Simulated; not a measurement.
# PdCoO2, PBE: a self-consistent calculation at fixed positions

Program: an electronic-structure code (development build), plane waves with its own PAW datasets. The cell is strained, with displaced atoms. It was generated, and needn't be a real material.

## Input

Lengths are in Å, energies in eV and positions fractional. Keys for the starting density, mixing and convergence are left out.

```yaml
crystal:
  lattice:
    - [1.335402, 2.449571, -0.059532]
    - [-1.433301, 2.506093, -0.032751]
    - [-0.023471, -1.763503, 6.027895]
  atoms:
    - { symbol: Pd, position: [0.980566, 0.013637, 0.015891] }
    - { symbol: Co, position: [0.507676, 0.445356, 0.501989] }
    - { symbol: O, position: [0.026928, 0.19353, 0.358209] }
    - { symbol: O, position: [0.91772, 0.929589, 0.664561] }
kpoints:
  mp_grid: { grid: [8, 7, 3], shift: [0.0, 0.5, 0.0] }
magnetization:
  spin_polarized: false
scf:
  occupations: { method: gaussian, width: 0.0102 }
  lower_state_search: "off"
hamiltonian:
  pseudopotentials: { kind: paw }
  xc: pbe
basis:
  ecutwfc: 420
```

## Result

- Free energy: -13230.6493 eV per cell, -3307.6623 eV per atom (its zero depends on the PAW datasets)
- Energy extrapolated to zero smearing: -13230.6493 eV per cell
- Valence electrons: 47
- k-points at the start of the run: 85
- Spin: not polarised

Electrons near each atom are the smooth valence density's integral over a sphere (radii in Å: Pd 1.40, Co 1.39, O 0.95). The spheres may overlap, only waves up to 11 Å⁻¹ are summed, and the values aren't ionic charges.

| Atom | Electrons |
|---|---|
| Pd 1 | 17.27 |
| Co 2 | 19.00 |
| O 3 | 5.87 |
| O 4 | 5.76 |

Long-wave Fourier components of the smooth valence density, as its integral over the cell times exp(-iG·r), in electrons:

| h k l | d, Å | Re | Im |
|---|---|---|---|
| 0 0 1 | 5.993 | -5.92 | -0.93 |
| 0 0 2 | 2.997 | 20.9 | -2.21 |
| 1 1 -1 | 2.465 | 2.87 | -2.65 |
| 0 1 0 | 2.435 | 3.74 | -6.46 |
| 0 1 -1 | 2.372 | 20.9 | 3.42 |
| 1 1 0 | 2.364 | 22.3 | 2.88 |
| 1 0 0 | 2.343 | 4.88 | 2.81 |
| 1 0 -1 | 2.316 | 17.7 | 1.15 |
| 1 1 -2 | 2.204 | 11.3 | 5.74 |
| 0 1 1 | 2.156 | 11.8 | 4.71 |
| 1 0 1 | 2.069 | 12.5 | -0.98 |
| 0 1 -2 | 2.030 | -7.01 | -1.26 |
| 1 0 -2 | 2.014 | -6.16 | 1.39 |
| 1 1 1 | 2.004 | -7.44 | -1.51 |

This state isn't known to be the ground state.
